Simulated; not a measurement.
# N2F6H6Ga2, r2SCAN: a self-consistent calculation at fixed positions

Program: an electronic-structure code (development build), plane waves with its own PAW datasets. The cell is a slab in vacuum. It was generated, and needn't be a real material.

## Input

Lengths are in Å, energies in eV and positions fractional. Keys for the starting density, mixing and convergence are left out.

```yaml
crystal:
  lattice:
    - [5.398336, 0.0, 0.0]
    - [-0.442008, 5.379991, 0.0]
    - [0.0, 0.0, 21.13198067]
  atoms:
    - { symbol: "N", position: [0.036393, 0.755226, 0.46433975] }
    - { symbol: "N", position: [0.822278, 0.217744, 0.5712339] }
    - { symbol: F, position: [0.993774, 0.708868, 0.59776605] }
    - { symbol: F, position: [0.214227, 0.275617, 0.49367278] }
    - { symbol: F, position: [0.63775, 0.495025, 0.47974672] }
    - { symbol: F, position: [0.414931, 0.484314, 0.5860124] }
    - { symbol: H, position: [0.037403, 0.706843, 0.50944508] }
    - { symbol: H, position: [0.954414, 0.27497, 0.54813783] }
    - { symbol: H, position: [0.248454, 0.281916, 0.40223395] }
    - { symbol: H, position: [0.175315, 0.716386, 0.43996655] }
    - { symbol: Ga, position: [0.735456, 0.748792, 0.4244378] }
    - { symbol: Ga, position: [0.516896, 0.237203, 0.53478333] }
    - { symbol: H, position: [0.077073, 0.923436, 0.4715907] }
    - { symbol: H, position: [0.852118, 0.051619, 0.57835451] }
    - { symbol: F, position: [0.606537, 0.999861, 0.47516998] }
    - { symbol: F, position: [0.391047, 0.98655, 0.58315033] }
kpoints:
  mp_grid: { grid: [4, 4, 1], shift: [0.5, 0.5, 0.0] }
magnetization:
  spin_polarized: false
scf:
  occupations: { method: gaussian, width: 0.0575 }
  lower_state_search: "off"
hamiltonian:
  pseudopotentials: { kind: paw }
  xc: r2scan
efield:
  axis: 3
  dipole_correction: true
basis:
  ecutwfc: 500
```

## Result

- Free energy: -13296.4689 eV per cell, -831.0293 eV per atom (its zero depends on the PAW datasets)
- Energy extrapolated to zero smearing: -13296.4560 eV per cell
- Valence electrons: 84
- k-points at the start of the run: 8
- Spin: not polarised

Electrons near each atom are the smooth valence density's integral over a sphere (radii in Å: N 1.02, F 0.96, H 0.66, Ga 1.40). The spheres may overlap, only waves up to 11 Å⁻¹ are summed, and the values aren't ionic charges.

| Atom | Electrons |
|---|---|
| N 1 | 5.81 |
| N 2 | 5.37 |
| F 3 | 6.45 |
| F 4 | 6.69 |
| F 5 | 6.81 |
| F 6 | 6.64 |
| H 7 | 0.98 |
| H 8 | 1.23 |
| H 9 | 0.41 |
| H 10 | 1.10 |
| Ga 11 | 12.66 |
| Ga 12 | 13.93 |
| H 13 | 1.15 |
| H 14 | 1.12 |
| F 15 | 6.77 |
| F 16 | 6.69 |

Long-wave Fourier components of the smooth valence density, as its integral over the cell times exp(-iG·r), in electrons:

| h k l | d, Å | Re | Im |
|---|---|---|---|
| 0 0 1 | 21.132 | -77.2 | 6.71 |
| 0 0 2 | 10.566 | 58.9 | -10.8 |
| 0 0 3 | 7.044 | -34.7 | 10.5 |
| 1 0 0 | 5.380 | -15.0 | 9.41 |
| 0 1 0 | 5.380 | -0.21 | -0.17 |
| 0 0 4 | 5.283 | 11.5 | -5.83 |
| 1 0 1 | 5.214 | 20.9 | -11.0 |
| 1 0 -1 | 5.214 | 8.16 | -6.53 |
| 0 1 1 | 5.214 | 6.56 | 1.50 |
| 0 1 -1 | 5.214 | -6.53 | 2.11 |
| 1 0 2 | 4.794 | -24.3 | 11.3 |
| 1 0 -2 | 4.794 | -2.11 | 2.45 |
| 0 1 2 | 4.794 | -12.1 | -5.70 |
| 0 1 -2 | 4.794 | 13.0 | -6.45 |

This state isn't known to be the ground state.
